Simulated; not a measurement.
# CdO3H6, r2SCAN: a self-consistent calculation at fixed positions

Program: an electronic-structure code (development build), plane waves with its own PAW datasets. The system is an isolated atom, molecule or cluster in a periodic box.

## Input

Lengths are in Å, energies in eV and positions fractional. Keys for the starting density, mixing and convergence are left out.

```yaml
crystal:
  lattice:
    - [13.84306, 0.0, 0.0]
    - [0.0, 13.33345, 0.0]
    - [0.0, 0.0, 13.18772]
  atoms:
    - { symbol: Cd, position: [0.481356347, 0.534617946, 0.474581587] }
    - { symbol: O, position: [0.387346729, 0.604444047, 0.57536929] }
    - { symbol: H, position: [0.334019832, 0.641458503, 0.555120011] }
    - { symbol: H, position: [0.389715898, 0.598696386, 0.649381661] }
    - { symbol: O, position: [0.605970591, 0.60831706, 0.437627735] }
    - { symbol: H, position: [0.618432301, 0.653213781, 0.393228889] }
    - { symbol: H, position: [0.665980168, 0.602963934, 0.483689315] }
    - { symbol: O, position: [0.445096048, 0.400447462, 0.407676286] }
    - { symbol: H, position: [0.415103295, 0.385309568, 0.350618339] }
    - { symbol: H, position: [0.463595063, 0.346786219, 0.43825827] }
kpoints:
  mp_grid: { grid: [1, 1, 1], shift: [0.0, 0.0, 0.0] }
magnetization:
  spin_polarized: false
scf:
  occupations: { method: fermi_dirac, width: 0.0109 }
  lower_state_search: "off"
hamiltonian:
  pseudopotentials: { kind: paw }
  xc: r2scan
basis:
  ecutwfc: 500
```

## Result

- Free energy: -10064.2741 eV per cell, -1006.4274 eV per atom (its zero depends on the PAW datasets)
- Energy extrapolated to zero smearing: -10064.2741 eV per cell
- Valence electrons: 44
- k-points at the start of the run: 1
- Spin: not polarised

Electrons near each atom are the smooth valence density's integral over a sphere (radii in Å: Cd 1.40, O 0.95, H 0.66). The spheres may overlap, only waves up to 11 Å⁻¹ are summed, and the values aren't ionic charges.

| Atom | Electrons |
|---|---|
| Cd 1 | 18.99 |
| O 2 | 6.07 |
| H 3 | 1.15 |
| H 4 | 1.01 |
| O 5 | 6.11 |
| H 6 | 1.39 |
| H 7 | 0.89 |
| O 8 | 6.24 |
| H 9 | 1.29 |
| H 10 | 1.37 |

Long-wave Fourier components of the smooth valence density, as its integral over the cell times exp(-iG·r), in electrons:

| h k l | d, Å | Re | Im |
|---|---|---|---|
| 1 0 0 | 13.843 | -38.4 | -5.10 |
| 0 1 0 | 13.333 | -37.2 | 9.31 |
| 0 0 1 | 13.188 | -39.6 | -6.57 |
| 1 1 0 | 9.603 | 31.8 | -2.48 |
| 1 -1 0 | 9.603 | 33.9 | 11.3 |
| 1 0 1 | 9.548 | 37.1 | 10.6 |
| 1 0 -1 | 9.548 | 32.3 | -2.21 |
| 0 1 1 | 9.376 | 31.4 | -3.29 |
| 0 1 -1 | 9.376 | 36.0 | -14.3 |
| 1 1 1 | 7.763 | -28.8 | 1.01 |
| 1 1 -1 | 7.763 | -29.3 | 4.94 |
| 1 -1 1 | 7.763 | -34.5 | -19.2 |
| 1 -1 -1 | 7.763 | -27.3 | -1.49 |
| 2 0 0 | 6.921 | 25.1 | 8.98 |

This state isn't known to be the ground state.
